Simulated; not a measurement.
# Mo6B4, r2SCAN: a self-consistent calculation at fixed positions

Program: an electronic-structure code (development build), plane waves with its own PAW datasets. The cell is a slab in vacuum. It was generated, and needn't be a real material.

## Input

Lengths are in Å, energies in eV and positions fractional. Keys for the starting density, mixing and convergence are left out.

```yaml
crystal:
  lattice:
    - [3.27872, 0.0, 0.0]
    - [-0.109942, 5.887838, 0.0]
    - [0.0, 0.0, 18.194536]
  atoms:
    - { symbol: Mo, position: [0.042176, 0.968466, 0.251912] }
    - { symbol: Mo, position: [0.033548, 0.524986, 0.071453] }
    - { symbol: B, position: [0.903958, 0.344984, 0.208649] }
    - { symbol: B, position: [0.037586, 0.065099, 0.050293] }
    - { symbol: B, position: [0.042759, 0.600613, 0.294759] }
    - { symbol: B, position: [0.027791, 0.921806, 0.113899] }
    - { symbol: Mo, position: [0.477582, 0.184086, 0.139001] }
    - { symbol: Mo, position: [0.493847, 0.308908, 0.309218] }
    - { symbol: Mo, position: [0.475705, 0.815949, 0.015503] }
    - { symbol: Mo, position: [0.402834, 0.683186, 0.188724] }
kpoints:
  mp_grid: { grid: [6, 3, 1], shift: [0.0, 0.5, 0.0] }
magnetization:
  spin_polarized: false
scf:
  occupations: { method: fermi_dirac }
  lower_state_search: "off"
hamiltonian:
  pseudopotentials: { kind: paw }
  xc: r2scan
basis:
  ecutwfc: 500
```

## Result

- Free energy: -30422.9720 eV per cell, -3042.2972 eV per atom (its zero depends on the PAW datasets)
- Energy extrapolated to zero smearing: -30422.8589 eV per cell
- Valence electrons: 96
- k-points at the start of the run: 10
- Spin: not polarised

Electrons near each atom are the smooth valence density's integral over a sphere (radii in Å: Mo 1.40, B 1.15). The spheres may overlap, only waves up to 11 Å⁻¹ are summed, and the values aren't ionic charges.

| Atom | Electrons |
|---|---|
| Mo 1 | 12.84 |
| Mo 2 | 12.70 |
| B 3 | 2.93 |
| B 4 | 3.32 |
| B 5 | 2.65 |
| B 6 | 3.49 |
| Mo 7 | 12.92 |
| Mo 8 | 12.51 |
| Mo 9 | 12.69 |
| Mo 10 | 12.87 |

Long-wave Fourier components of the smooth valence density, as the integral over the cell of the density times exp(-iG·r), in electrons:

| h k l | d, Å | Re | Im |
|---|---|---|---|
| 0 0 1 | 18.195 | 39.8 | -65.6 |
| 0 0 2 | 9.097 | -15.4 | -29.7 |
| 0 0 3 | 6.065 | 4.19 | 0.26 |
| 0 1 0 | 5.888 | 1.39 | 3.58 |
| 0 1 1 | 5.602 | -3.46 | 10.9 |
| 0 1 -1 | 5.602 | 5.00 | 13.2 |
| 0 1 2 | 4.943 | 2.83 | 11.1 |
| 0 1 -2 | 4.943 | -9.43 | 10.4 |
| 0 0 4 | 4.549 | 10.0 | -14.1 |
| 0 1 3 | 4.224 | -2.41 | 9.71 |
| 0 1 -3 | 4.224 | -0.26 | -6.72 |
| 0 0 5 | 3.639 | -3.18 | -8.25 |
| 0 1 4 | 3.600 | 1.07 | 21.2 |
| 0 1 -4 | 3.600 | 15.8 | 8.80 |

This state isn't known to be the ground state.
